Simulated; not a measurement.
# HoBaFe2O5, PBE: a self-consistent calculation at fixed positions

Program: an electronic-structure code (development build), plane waves with its own PAW datasets. The cell is strained, with displaced atoms. It was generated, and needn't be a real material.

## Input

Lengths are in Å, energies in eV and positions fractional. Keys for the starting density, mixing and convergence are left out.

```yaml
crystal:
  lattice:
    - [3.880247, 0.01459, 0.002799]
    - [0.014573, 3.874671, -0.007392]
    - [0.005393, -0.014257, 7.482629]
  atoms:
    - { symbol: Ho, position: [0.989831, 0.015747, 0.489945] }
    - { symbol: Ba, position: [0.009487, 0.991861, 0.001471] }
    - { symbol: Fe, position: [0.49726, 0.513967, 0.266195] }
    - { symbol: Fe, position: [0.495412, 0.512864, 0.733803] }
    - { symbol: O, position: [0.478463, 0.495003, 0.008705] }
    - { symbol: O, position: [0.497005, 0.015032, 0.321075] }
    - { symbol: O, position: [0.498632, 0.006768, 0.683571] }
    - { symbol: O, position: [0.001862, 0.494072, 0.324616] }
    - { symbol: O, position: [0.99772, 0.505942, 0.686247] }
kpoints:
  mp_grid: { grid: [5, 5, 3], shift: [0.5, 0.5, 0.0] }
magnetization:
  spin_polarized: false
scf:
  occupations: { method: fermi_dirac }
  lower_state_search: "off"
hamiltonian:
  pseudopotentials: { kind: paw }
  xc: pbe
basis:
  ecutwfc: 420
```

## Result

- Free energy: -29069.4669 eV per cell, -3229.9408 eV per atom (its zero depends on the PAW datasets)
- Energy extrapolated to zero smearing: -29069.0263 eV per cell
- Valence electrons: 93
- k-points at the start of the run: 38
- Spin: not polarised

Electrons near each atom are the smooth valence density's integral over a sphere (radii in Å: Ho 1.40, Ba 1.40, Fe 1.40, O 0.95). The spheres may overlap, only waves up to 11 Å⁻¹ are summed, and the values aren't ionic charges.

| Atom | Electrons |
|---|---|
| Ho 1 | 19.10 |
| Ba 2 | 7.41 |
| Fe 3 | 16.25 |
| Fe 4 | 16.13 |
| O 5 | 5.65 |
| O 6 | 5.69 |
| O 7 | 5.65 |
| O 8 | 5.69 |
| O 9 | 5.65 |

Long-wave Fourier components of the smooth valence density, as its integral over the cell times exp(-iG·r), in electrons:

| h k l | d, Å | Re | Im |
|---|---|---|---|
| 0 0 1 | 7.483 | -18.0 | -1.35 |
| 1 0 0 | 3.880 | -9.88 | -0.70 |
| 0 1 0 | 3.875 | -9.90 | 0.00 |
| 0 0 2 | 3.741 | -12.5 | 1.94 |
| 1 0 1 | 3.447 | -12.8 | -2.37 |
| 0 1 -1 | 3.446 | -12.2 | 2.38 |
| 1 0 -1 | 3.442 | -12.8 | -1.13 |
| 0 1 1 | 3.435 | -13.3 | 0.85 |
| 1 1 0 | 2.752 | 24.4 | -0.64 |
| 1 -1 0 | 2.732 | 24.1 | 3.79 |
| 0 1 -2 | 2.696 | 31.2 | -4.40 |
| 1 0 2 | 2.695 | 31.9 | 2.81 |
| 1 0 -2 | 2.691 | 32.0 | -1.58 |
| 0 1 2 | 2.686 | 32.2 | -0.87 |

This state isn't known to be the ground state.
